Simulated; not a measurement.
# Sr3BLu, r2SCAN: a self-consistent calculation at fixed positions

Program: an electronic-structure code (development build), plane waves with its own PAW datasets. The cell is a known structure type with other elements put in, then strained and with its atoms displaced. It was generated, and needn't be a real material.

## Input

Lengths are in Å, energies in eV and positions fractional. Keys for the starting density, mixing and convergence are left out.

```yaml
crystal:
  lattice:
    - [5.200557, -0.02153, -0.019517]
    - [-0.02153, 5.095112, 0.038863]
    - [-0.019517, 0.038863, 5.093423]
  atoms:
    - { symbol: Sr, position: [0.99284, 0.477027, 0.479668] }
    - { symbol: Sr, position: [0.471647, 0.992312, 0.467311] }
    - { symbol: Sr, position: [0.480658, 0.494924, 0.998823] }
    - { symbol: B, position: [0.492257, 0.480457, 0.492526] }
    - { symbol: Lu, position: [0.979433, 0.006831, 0.000816] }
kpoints:
  mp_grid: { grid: [4, 4, 4], shift: [0.0, 0.0, 0.0] }
magnetization:
  spin_polarized: false
scf:
  occupations: { method: tetrahedron }
  lower_state_search: "off"
hamiltonian:
  pseudopotentials: { kind: paw }
  xc: r2scan
basis:
  ecutwfc: 500
```

## Result

- Free energy: -25560.4862 eV per cell, -5112.0972 eV per atom (its zero depends on the PAW datasets)
- Valence electrons: 58
- k-points at the start of the run: 36
- Spin: not polarised

Electrons near each atom are the smooth valence density's integral over a sphere (radii in Å: Sr 1.40, B 1.15, Lu 1.40). The spheres may overlap, only waves up to 11 Å⁻¹ are summed, and the values aren't ionic charges.

| Atom | Electrons |
|---|---|
| Sr 1 | 8.23 |
| Sr 2 | 8.26 |
| Sr 3 | 8.26 |
| B 4 | 2.68 |
| Lu 5 | 22.81 |

Long-wave Fourier components of the smooth valence density, as its integral over the cell times exp(-iG·r), in electrons:

| h k l | d, Å | Re | Im |
|---|---|---|---|
| 1 0 0 | 5.200 | 11.6 | 0.78 |
| 0 1 0 | 5.095 | 11.6 | -2.18 |
| 0 0 1 | 5.093 | 11.8 | -2.59 |
| 1 -1 0 | 3.654 | 14.9 | 3.40 |
| 1 0 -1 | 3.652 | 15.0 | 2.20 |
| 0 1 1 | 3.630 | 15.0 | -0.70 |
| 1 0 1 | 3.625 | 14.7 | 2.89 |
| 1 1 0 | 3.624 | 15.2 | 0.51 |
| 0 1 -1 | 3.575 | 15.1 | 0.25 |
| 1 -1 -1 | 2.992 | 28.9 | 2.20 |
| 1 1 1 | 2.961 | 28.4 | 5.07 |
| 1 -1 1 | 2.947 | 28.5 | 4.88 |
| 1 1 -1 | 2.945 | 28.9 | 2.39 |
| 2 0 0 | 2.600 | 27.5 | 6.77 |

This state isn't known to be the ground state.
